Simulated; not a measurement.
# Sb4Ag2Ce2, PBE: a self-consistent calculation at fixed positions

Program: an electronic-structure code (development build), plane waves with its own PAW datasets. The cell is strained, with displaced atoms. It was generated, and needn't be a real material.

## Input

Lengths are in Å, energies in eV and positions fractional. Keys for the starting density, mixing and convergence are left out.

```yaml
crystal:
  lattice:
    - [4.421772, -0.000813, -0.001893]
    - [-0.000813, 4.419054, 6.0e-06]
    - [-0.004651, 1.4e-05, 10.863456]
  atoms:
    - { symbol: Sb, position: [0.737837, 0.254125, 0.996681] }
    - { symbol: Sb, position: [0.246643, 0.753236, 0.999311] }
    - { symbol: Ag, position: [0.751236, 0.263367, 0.500901] }
    - { symbol: Ag, position: [0.243497, 0.749706, 0.499361] }
    - { symbol: Sb, position: [0.235829, 0.242743, 0.67371] }
    - { symbol: Sb, position: [0.748645, 0.755937, 0.327536] }
    - { symbol: Ce, position: [0.240668, 0.246427, 0.231233] }
    - { symbol: Ce, position: [0.74508, 0.746065, 0.759522] }
kpoints:
  mp_grid: { grid: [4, 4, 2], shift: [0.0, 0.5, 0.5] }
magnetization:
  spin_polarized: false
scf:
  occupations: { method: fermi_dirac }
  lower_state_search: "off"
hamiltonian:
  pseudopotentials: { kind: paw }
  xc: pbe
basis:
  ecutwfc: 420
```

## Result

- Free energy: -54275.6186 eV per cell, -6784.4523 eV per atom (its zero depends on the PAW datasets)
- Energy extrapolated to zero smearing: -54275.3832 eV per cell
- Valence electrons: 122
- k-points at the start of the run: 16
- Spin: not polarised

Electrons near each atom are the smooth valence density's integral over a sphere (radii in Å: Sb 1.40, Ag 1.40, Ce 1.40). The spheres may overlap, only waves up to 11 Å⁻¹ are summed, and the values aren't ionic charges.

| Atom | Electrons |
|---|---|
| Sb 1 | 13.09 |
| Sb 2 | 13.09 |
| Ag 3 | 18.05 |
| Ag 4 | 18.05 |
| Sb 5 | 13.19 |
| Sb 6 | 13.18 |
| Ce 7 | 9.28 |
| Ce 8 | 9.29 |

Long-wave Fourier components of the smooth valence density, as its integral over the cell times exp(-iG·r), in electrons:

| h k l | d, Å | Re | Im |
|---|---|---|---|
| 0 0 1 | 10.864 | -19.4 | 0.50 |
| 0 0 2 | 5.432 | 26.9 | -0.31 |
| 1 0 0 | 4.422 | 1.26 | 0.04 |
| 0 1 0 | 4.419 | -0.46 | 0.06 |
| 1 0 -1 | 4.097 | -7.26 | -0.87 |
| 1 0 1 | 4.094 | 3.84 | -0.21 |
| 0 1 1 | 4.093 | 7.02 | -0.79 |
| 0 1 -1 | 4.093 | -5.40 | -0.27 |
| 0 0 3 | 3.621 | 9.02 | 0.31 |
| 1 0 -2 | 3.431 | 17.8 | 0.86 |
| 0 1 2 | 3.428 | -19.8 | -0.04 |
| 0 1 -2 | 3.428 | 16.4 | 0.17 |
| 1 0 2 | 3.428 | -18.7 | -0.96 |
| 1 -1 0 | 3.126 | -16.3 | -1.80 |

This state isn't known to be the ground state.
